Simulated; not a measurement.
# Cu2La2Se2O2, PBE +U: a self-consistent calculation at fixed positions

Program: an electronic-structure code (development build), plane waves with its own PAW datasets. The cell is strained, with displaced atoms. It was generated, and needn't be a real material.

## Input

Lengths are in Å, energies in eV and positions fractional. Keys for the starting density, mixing and convergence are left out.

```yaml
crystal:
  lattice:
    - [3.915448, 0.032413, 0.058027]
    - [0.032413, 4.059426, 0.021599]
    - [0.125518, 0.046721, 9.18479]
  atoms:
    - { symbol: Cu, position: [0.269456, 0.694288, 0.504672] }
    - { symbol: Cu, position: [0.776195, 0.229392, 0.496741] }
    - { symbol: La, position: [0.27593, 0.175732, 0.135958] }
    - { symbol: La, position: [0.728922, 0.774117, 0.855645] }
    - { symbol: Se, position: [0.29643, 0.279788, 0.649665] }
    - { symbol: Se, position: [0.750023, 0.719584, 0.312937] }
    - { symbol: O, position: [0.209411, 0.783282, 0.971753] }
    - { symbol: O, position: [0.748352, 0.316162, 0.9991] }
kpoints:
  mp_grid: { grid: [5, 5, 2], shift: [0.5, 0.5, 0.5] }
magnetization:
  spin_polarized: true
scf:
  occupations: { method: fermi_dirac, width: 0.1324 }
hamiltonian:
  pseudopotentials: { kind: paw }
  xc: pbe
  hubbard:
    projectors: all-electron-ortho-atomic
    sites: [{ species: Cu, l: d, u_eff: 3.44 }]
basis:
  ecutwfc: 420
```

## Result

- Free energy: -37832.7612 eV per cell, -4729.0951 eV per atom (its zero depends on the PAW datasets)
- Energy extrapolated to zero smearing: -37832.7610 eV per cell
- Valence electrons: 104
- k-points at the start of the run: 25
- Spin: collinear, with every site's spin moment under 0.01 μB

Electrons near each atom are the smooth valence density's integral over a sphere (radii in Å: Cu 1.40, La 1.40, Se 1.40, O 0.95). The spheres may overlap, only waves up to 11 Å⁻¹ are summed, and the values aren't ionic charges.

| Atom | Electrons |
|---|---|
| Cu 1 | 18.72 |
| Cu 2 | 18.58 |
| La 3 | 8.31 |
| La 4 | 8.41 |
| Se 5 | 15.36 |
| Se 6 | 15.13 |
| O 7 | 5.76 |
| O 8 | 5.70 |

Long-wave Fourier components of the smooth valence density, as its integral over the cell times exp(-iG·r), in electrons:

| h k l | d, Å | Re | Im |
|---|---|---|---|
| 0 0 1 | 9.182 | -27.7 | -0.20 |
| 0 0 2 | 4.591 | 28.0 | -1.70 |
| 0 1 0 | 4.059 | -5.69 | 0.06 |
| 1 0 0 | 3.914 | -3.42 | 0.67 |
| 0 1 1 | 3.726 | 18.2 | 2.74 |
| 0 1 -1 | 3.699 | -4.62 | 4.58 |
| 1 0 1 | 3.638 | 15.8 | -0.32 |
| 1 0 -1 | 3.564 | -12.5 | 4.91 |
| 0 0 3 | 3.061 | -7.36 | 9.96 |
| 0 1 2 | 3.056 | -28.3 | -5.69 |
| 0 1 -2 | 3.026 | 23.2 | -5.51 |
| 1 0 2 | 3.021 | -22.8 | -0.85 |
| 1 0 -2 | 2.938 | 27.7 | -8.13 |
| 1 1 0 | 2.840 | 9.70 | 3.03 |

This state isn't known to be the ground state.
